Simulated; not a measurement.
# Tb2Ru2As2O2, PBE: a self-consistent calculation at fixed positions

Program: an electronic-structure code (development build), plane waves with its own PAW datasets. The cell is disordered. It was generated, and needn't be a real material.

## Input

Lengths are in Å, energies in eV and positions fractional. Keys for the starting density, mixing and convergence are left out.

```yaml
crystal:
  lattice:
    - [3.858896, -3.637663, -1.266961]
    - [2.136148, 4.928045, 0.097116]
    - [-1.14788, -0.480849, 5.240148]
  atoms:
    - { symbol: Tb, position: [0.992363, 0.892864, 0.856799] }
    - { symbol: Tb, position: [0.541729, 0.433899, 0.276829] }
    - { symbol: Ru, position: [0.434796, 0.721679, 0.858079] }
    - { symbol: Ru, position: [0.306975, 0.922533, 0.427671] }
    - { symbol: As, position: [0.87518, 0.343706, 0.001755] }
    - { symbol: As, position: [0.122872, 0.285887, 0.484082] }
    - { symbol: O, position: [0.749659, 0.052645, 0.487713] }
    - { symbol: O, position: [0.506766, 0.351072, 0.772687] }
kpoints:
  mp_grid: { grid: [4, 4, 4], shift: [0.5, 0.5, 0.5] }
magnetization:
  spin_polarized: false
scf:
  occupations: { method: fermi_dirac }
  lower_state_search: "off"
hamiltonian:
  pseudopotentials: { kind: paw }
  xc: pbe
basis:
  ecutwfc: 420
```

## Result

- Free energy: -42479.0140 eV per cell, -5309.8767 eV per atom (its zero depends on the PAW datasets)
- Energy extrapolated to zero smearing: -42478.2276 eV per cell
- Valence electrons: 112
- k-points at the start of the run: 32
- Spin: not polarised

Electrons near each atom are the smooth valence density's integral over a sphere (radii in Å: Tb 1.40, Ru 1.40, As 1.40, O 0.95). The spheres may overlap, only waves up to 11 Å⁻¹ are summed, and the values aren't ionic charges.

| Atom | Electrons |
|---|---|
| Tb 1 | 17.05 |
| Tb 2 | 16.98 |
| Ru 3 | 15.10 |
| Ru 4 | 15.00 |
| As 5 | 14.18 |
| As 6 | 14.42 |
| O 7 | 5.57 |
| O 8 | 5.65 |

Long-wave Fourier components of the smooth valence density, as its integral over the cell times exp(-iG·r), in electrons:

| h k l | d, Å | Re | Im |
|---|---|---|---|
| 0 0 1 | 4.895 | -0.97 | 4.71 |
| 0 1 0 | 4.851 | -0.63 | -6.40 |
| 1 0 0 | 4.722 | -3.27 | -6.98 |
| 1 -1 0 | 4.395 | 6.57 | -0.41 |
| 1 0 -1 | 4.365 | 6.09 | 6.78 |
| 0 1 -1 | 4.077 | 5.65 | -0.59 |
| 1 -1 -1 | 3.461 | 4.50 | -4.50 |
| 1 -1 1 | 3.108 | -11.5 | -0.51 |
| 1 1 -1 | 3.064 | 21.3 | -2.82 |
| 0 1 1 | 3.039 | -23.0 | 19.7 |
| 1 0 1 | 2.878 | 6.98 | 24.2 |
| 1 1 0 | 2.852 | 23.6 | -15.0 |
| 1 0 -2 | 2.639 | 14.8 | 0.24 |
| 1 -2 0 | 2.638 | -7.90 | -1.06 |

This state isn't known to be the ground state.
